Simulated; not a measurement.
# Se4In4, r2SCAN: a self-consistent calculation at fixed positions

Program: an electronic-structure code (development build), plane waves with its own PAW datasets. The cell is strained, with displaced atoms. It was generated, and needn't be a real material.

## Input

Lengths are in Å, energies in eV and positions fractional. Keys for the starting density, mixing and convergence are left out.

```yaml
crystal:
  lattice:
    - [10.964523, -0.188288, -0.04152]
    - [-0.070224, 4.166444, 0.114419]
    - [0.206718, 0.124338, 4.397582]
  atoms:
    - { symbol: Se, position: [0.167899, 0.481316, 0.464004] }
    - { symbol: Se, position: [0.845438, 0.526217, 0.519364] }
    - { symbol: Se, position: [0.34322, 0.019213, 0.997063] }
    - { symbol: Se, position: [0.660706, 0.987522, 0.961068] }
    - { symbol: In, position: [0.407149, 0.503066, 0.598289] }
    - { symbol: In, position: [0.621884, 0.493841, 0.340941] }
    - { symbol: In, position: [0.132363, 0.013127, 0.866993] }
    - { symbol: In, position: [0.888081, 0.019823, 0.120361] }
kpoints:
  mp_grid: { grid: [2, 4, 4], shift: [0.0, 0.0, 0.0] }
magnetization:
  spin_polarized: false
scf:
  occupations: { method: fermi_dirac }
  lower_state_search: "off"
hamiltonian:
  pseudopotentials: { kind: paw }
  xc: r2scan
basis:
  ecutwfc: 500
```

## Result

- Free energy: -44363.9570 eV per cell, -5545.4946 eV per atom (its zero depends on the PAW datasets)
- Energy extrapolated to zero smearing: -44363.9568 eV per cell
- Valence electrons: 116
- k-points at the start of the run: 20
- Spin: not polarised

Electrons near each atom are the smooth valence density's integral over a sphere (radii in Å: Se 1.40, In 1.40). The spheres may overlap, only waves up to 11 Å⁻¹ are summed, and the values aren't ionic charges.

| Atom | Electrons |
|---|---|
| Se 1 | 15.06 |
| Se 2 | 15.06 |
| Se 3 | 15.15 |
| Se 4 | 15.09 |
| In 5 | 11.43 |
| In 6 | 11.52 |
| In 7 | 11.50 |
| In 8 | 11.40 |

Long-wave Fourier components of the smooth valence density, as its integral over the cell times exp(-iG·r), in electrons:

| h k l | d, Å | Re | Im |
|---|---|---|---|
| 1 0 0 | 10.949 | -1.86 | 0.12 |
| 2 0 0 | 5.474 | -18.5 | 0.35 |
| 0 0 1 | 4.393 | 0.42 | 0.06 |
| 0 1 0 | 4.160 | 0.04 | -2.08 |
| 1 0 1 | 4.142 | 4.03 | -0.71 |
| 1 0 -1 | 4.016 | -18.9 | 2.03 |
| 1 -1 0 | 3.936 | 5.07 | -0.81 |
| 1 1 0 | 3.842 | -4.19 | -1.81 |
| 3 0 0 | 3.650 | -4.03 | 2.32 |
| 2 0 1 | 3.503 | -2.66 | -2.22 |
| 2 -1 0 | 3.372 | -1.42 | -0.12 |
| 2 0 -1 | 3.354 | -0.85 | -1.36 |
| 2 1 0 | 3.255 | -3.28 | 0.07 |
| 0 1 1 | 3.109 | 63.9 | 4.44 |

This state isn't known to be the ground state.
